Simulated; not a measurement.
# In8Sr4GaTe15, r2SCAN: a self-consistent calculation at fixed positions

Program: an electronic-structure code (development build), plane waves with its own PAW datasets. The cell is a crystal's, with a point defect. It was generated, and needn't be a real material.

## Input

Lengths are in Å, energies in eV and positions fractional. Keys for the starting density, mixing and convergence are left out.

```yaml
crystal:
  lattice:
    - [9.978592, 5.657877, -0.009109]
    - [3.463947, -5.897554, -0.030048]
    - [3.291117, 5.737153, -11.19509]
  atoms:
    - { symbol: In, position: [0.118306, 0.648508, 0.999629] }
    - { symbol: In, position: [0.615715, 0.130109, 0.985372] }
    - { symbol: In, position: [0.390222, 0.849798, 0.987991] }
    - { symbol: In, position: [0.882935, 0.351306, 0.001579] }
    - { symbol: In, position: [0.134695, 0.08799, 0.498447] }
    - { symbol: In, position: [0.640808, 0.594668, 0.500624] }
    - { symbol: In, position: [0.371666, 0.390612, 0.485154] }
    - { symbol: In, position: [0.880024, 0.900076, 0.48428] }
    - { symbol: Sr, position: [0.383534, 0.145475, 0.742548] }
    - { symbol: Sr, position: [0.871357, 0.626528, 0.747539] }
    - { symbol: Sr, position: [0.132332, 0.381861, 0.245696] }
    - { symbol: Sr, position: [0.622083, 0.896166, 0.256986] }
    - { symbol: Ga, position: [0.311418, 0.484877, 0.00642] }
    - { symbol: Te, position: [0.82846, 0.968607, 0.995803] }
    - { symbol: Te, position: [0.166107, 0.059175, 0.009349] }
    - { symbol: Te, position: [0.680694, 0.527317, 0.995558] }
    - { symbol: Te, position: [0.149187, 0.501236, 0.498373] }
    - { symbol: Te, position: [0.636669, 0.024912, 0.51201] }
    - { symbol: Te, position: [0.361825, 0.991815, 0.489641] }
    - { symbol: Te, position: [0.859336, 0.488295, 0.493458] }
    - { symbol: Te, position: [0.406665, 0.60245, 0.689186] }
    - { symbol: Te, position: [0.904709, 0.109742, 0.674053] }
    - { symbol: Te, position: [0.092909, 0.402561, 0.806858] }
    - { symbol: Te, position: [0.590067, 0.9011, 0.814206] }
    - { symbol: Te, position: [0.091219, 0.914358, 0.325161] }
    - { symbol: Te, position: [0.594023, 0.403614, 0.31829] }
    - { symbol: Te, position: [0.408564, 0.092445, 0.176453] }
    - { symbol: Te, position: [0.89111, 0.605268, 0.194702] }
kpoints:
  mp_grid: { grid: [2, 3, 2], shift: [0.5, 0.0, 0.5] }
magnetization:
  spin_polarized: false
scf:
  occupations: { method: cold, width: 0.0203 }
  lower_state_search: "off"
hamiltonian:
  pseudopotentials: { kind: paw }
  xc: r2scan
basis:
  ecutwfc: 500
```

## Result

- Free energy: -167844.2134 eV per cell, -5994.4362 eV per atom (its zero depends on the PAW datasets)
- Energy extrapolated to zero smearing: -167844.2131 eV per cell
- Valence electrons: 397
- k-points at the start of the run: 6
- Spin: not polarised

Electrons near each atom are the smooth valence density's integral over a sphere (radii in Å: In 1.40, Sr 1.40, Ga 1.40, Te 1.40). The spheres may overlap, only waves up to 11 Å⁻¹ are summed, and the values aren't ionic charges.

| Atom | Electrons |
|---|---|
| In 1 | 11.57 |
| In 2 | 11.66 |
| In 3 | 11.67 |
| In 4 | 11.61 |
| In 5 | 11.74 |
| In 6 | 11.61 |
| In 7 | 11.67 |
| In 8 | 11.72 |
| Sr 9 | 8.02 |
| Sr 10 | 8.02 |
| Sr 11 | 8.03 |
| Sr 12 | 8.02 |
| Ga 13 | 11.93 |
| Te 14 | 14.26 |
| Te 15 | 14.20 |
| Te 16 | 14.26 |
| Te 17 | 14.30 |
| Te 18 | 14.26 |
| Te 19 | 14.31 |
| Te 20 | 14.30 |
| Te 21 | 14.20 |
| Te 22 | 14.30 |
| Te 23 | 14.23 |
| Te 24 | 14.38 |
| Te 25 | 14.41 |
| Te 26 | 14.30 |
| Te 27 | 14.28 |
| Te 28 | 14.24 |

Long-wave Fourier components of the smooth valence density, as the integral over the cell of the density times exp(-iG·r), in electrons:

| h k l | d, Å | Re | Im |
|---|---|---|---|
| 0 0 1 | 11.205 | -5.98 | -1.09 |
| 1 0 1 | 10.216 | -1.39 | -0.26 |
| 1 0 0 | 10.204 | 0.95 | 3.55 |
| 0 1 0 | 6.557 | 3.14 | -4.14 |
| 0 1 -1 | 6.524 | 1.45 | 4.19 |
| 1 0 2 | 6.264 | 2.33 | -1.21 |
| 1 0 -1 | 6.255 | 1.79 | 4.44 |
| 1 1 0 | 5.914 | -40.7 | -2.79 |
| 1 -1 1 | 5.835 | -95.1 | 0.37 |
| 2 0 1 | 5.735 | -37.9 | 1.35 |
| 0 0 2 | 5.603 | 88.6 | 6.89 |
| 1 1 1 | 5.248 | -0.09 | -2.42 |
| 1 1 -1 | 5.212 | -4.27 | -2.59 |
| 1 -1 0 | 5.190 | -4.49 | -0.04 |

This state isn't known to be the ground state.
